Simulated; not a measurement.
# In4Sr2As4, PBE: a self-consistent calculation at fixed positions

Program: an electronic-structure code (development build), plane waves with its own PAW datasets. The cell matches entry 7707646 of the Crystallography Open Database, at 1.000 times its volume per atom.

## Input

Lengths are in Å, energies in eV and positions fractional. Keys for the starting density, mixing and convergence are left out.

```yaml
crystal:
  lattice:
    - [2.110995, 3.656347, 0.0]
    - [-2.110995, 3.656347, 0.0]
    - [0.0, 0.0, 18.109096]
  atoms:
    - { symbol: In, position: [0.33333, 0.33334, 0.1736] }
    - { symbol: In, position: [0.66667, 0.66666, 0.6736] }
    - { symbol: In, position: [0.33333, 0.33334, 0.3264] }
    - { symbol: In, position: [0.66667, 0.66666, 0.8264] }
    - { symbol: Sr, position: [0.0, 0.0, 0.0] }
    - { symbol: Sr, position: [0.0, 0.0, 0.5] }
    - { symbol: As, position: [0.33333, 0.33334, 0.60916] }
    - { symbol: As, position: [0.66667, 0.66666, 0.10916] }
    - { symbol: As, position: [0.33333, 0.33334, 0.89084] }
    - { symbol: As, position: [0.66667, 0.66666, 0.39084] }
kpoints:
  mp_grid: { grid: [5, 5, 1], shift: [0.0, 0.0, 0.5] }
magnetization:
  spin_polarized: false
scf:
  occupations: { method: fermi_dirac }
  lower_state_search: "off"
hamiltonian:
  pseudopotentials: { kind: paw }
  xc: pbe
basis:
  ecutwfc: 420
```

## Result

- Free energy: -48910.4577 eV per cell, -4891.0458 eV per atom (its zero depends on the PAW datasets)
- Energy extrapolated to zero smearing: -48910.4573 eV per cell
- Valence electrons: 132
- k-points at the start of the run: 5
- Spin: not polarised

Electrons near each atom are the smooth valence density's integral over a sphere (radii in Å: In 1.40, Sr 1.40, As 1.40). The spheres may overlap, only waves up to 11 Å⁻¹ are summed, and the values aren't ionic charges.

| Atom | Electrons |
|---|---|
| In 1 | 11.49 |
| In 2 | 11.49 |
| In 3 | 11.49 |
| In 4 | 11.49 |
| Sr 5 | 8.07 |
| Sr 6 | 8.07 |
| As 7 | 14.16 |
| As 8 | 14.16 |
| As 9 | 14.16 |
| As 10 | 14.16 |

Long-wave Fourier components of the smooth valence density, as its integral over the cell times exp(-iG·r), in electrons:

| h k l | d, Å | Re | Im |
|---|---|---|---|
| 0 0 2 | 9.055 | 1.43 | 0.00 |
| 0 0 4 | 4.527 | -45.8 | 0.00 |
| 0 1 0 | 3.656 | -29.1 | 0.00 |
| 1 0 0 | 3.656 | -29.1 | 0.00 |
| 1 1 0 | 3.656 | -29.1 | 0.00 |
| 0 1 1 | 3.584 | -1.95 | 0.00 |
| 0 1 -1 | 3.584 | 1.95 | 0.00 |
| 1 0 1 | 3.584 | -1.95 | 0.00 |
| 1 0 -1 | 3.584 | 1.95 | 0.00 |
| 1 1 1 | 3.584 | 1.95 | 0.00 |
| 1 1 -1 | 3.584 | -1.95 | 0.00 |
| 0 1 2 | 3.390 | 15.8 | 0.00 |
| 0 1 -2 | 3.390 | 15.8 | 0.00 |
| 1 0 2 | 3.390 | 15.8 | 0.00 |

This state isn't known to be the ground state.
